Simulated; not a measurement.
# Cu6As8, PBE: a self-consistent calculation at fixed positions

Program: an electronic-structure code (development build), plane waves with its own PAW datasets. The cell is a slab in vacuum. It was generated, and needn't be a real material.

## Input

Lengths are in Å, energies in eV and positions fractional. Keys for the starting density, mixing and convergence are left out.

```yaml
crystal:
  lattice:
    - [3.556361, 0.0, 0.0]
    - [-0.425379, -13.282089, 0.0]
    - [0.0, 0.0, 23.5078139]
  atoms:
    - { symbol: Cu, position: [0.013558, 0.044126, 0.56188102] }
    - { symbol: Cu, position: [0.549692, 0.539124, 0.48591555] }
    - { symbol: As, position: [0.510289, 0.042864, 0.49267649] }
    - { symbol: As, position: [0.004454, 0.554814, 0.554001] }
    - { symbol: As, position: [0.042979, 0.162345, 0.38450347] }
    - { symbol: As, position: [0.046148, 0.929054, 0.38319653] }
    - { symbol: As, position: [0.512982, 0.784481, 0.57951562] }
    - { symbol: As, position: [0.49772, 0.303237, 0.57981795] }
    - { symbol: As, position: [0.044759, 0.802031, 0.46550682] }
    - { symbol: As, position: [0.04919, 0.282846, 0.46582059] }
    - { symbol: Cu, position: [0.990374, 0.888326, 0.61251703] }
    - { symbol: Cu, position: [0.985686, 0.1997, 0.61680347] }
    - { symbol: Cu, position: [0.50799, 0.700205, 0.42881284] }
    - { symbol: Cu, position: [0.491442, 0.387839, 0.43520412] }
kpoints:
  mp_grid: { grid: [5, 2, 1], shift: [0.5, 0.5, 0.0] }
magnetization:
  spin_polarized: false
scf:
  occupations: { method: fermi_dirac }
hamiltonian:
  pseudopotentials: { kind: paw }
  xc: pbe
basis:
  ecutwfc: 420
efield:
  axis: 3
  dipole_correction: true
  amplitude: 0.274
```

## Result

- Free energy: -78588.4096 eV per cell, -5613.4578 eV per atom (its zero depends on the PAW datasets)
- Energy extrapolated to zero smearing: -78588.2614 eV per cell
- Valence electrons: 234
- k-points at the start of the run: 5
- Spin: not polarised

Electrons near each atom are the smooth valence density's integral over a sphere (radii in Å: Cu 1.40, As 1.40). The spheres may overlap, only waves up to 11 Å⁻¹ are summed, and the values aren't ionic charges.

| Atom | Electrons |
|---|---|
| Cu 1 | 18.48 |
| Cu 2 | 18.51 |
| As 3 | 13.68 |
| As 4 | 13.72 |
| As 5 | 13.63 |
| As 6 | 13.61 |
| As 7 | 13.75 |
| As 8 | 13.71 |
| As 9 | 13.88 |
| As 10 | 14.00 |
| Cu 11 | 18.41 |
| Cu 12 | 18.34 |
| Cu 13 | 18.36 |
| Cu 14 | 18.49 |

Long-wave Fourier components of the smooth valence density, as its integral over the cell times exp(-iG·r), in electrons:

| h k l | d, Å | Re | Im |
|---|---|---|---|
| 0 0 1 | 23.508 | -205 | 7.00 |
| 0 1 0 | 13.282 | 21.2 | -5.69 |
| 0 0 2 | 11.754 | 132 | -9.76 |
| 0 1 1 | 11.564 | -9.08 | 12.5 |
| 0 1 -1 | 11.564 | -15.3 | -6.10 |
| 0 1 2 | 8.802 | -14.3 | -15.0 |
| 0 1 -2 | 8.802 | -4.10 | 20.3 |
| 0 0 3 | 7.836 | -44.1 | 5.60 |
| 0 1 3 | 6.749 | 35.5 | 15.7 |
| 0 1 -3 | 6.749 | 24.8 | -31.4 |
| 0 2 0 | 6.641 | -13.8 | 7.12 |
| 0 2 1 | 6.391 | 7.33 | -7.60 |
| 0 2 -1 | 6.391 | 9.98 | -1.74 |
| 0 0 4 | 5.877 | -25.6 | 5.43 |

This state isn't known to be the ground state.
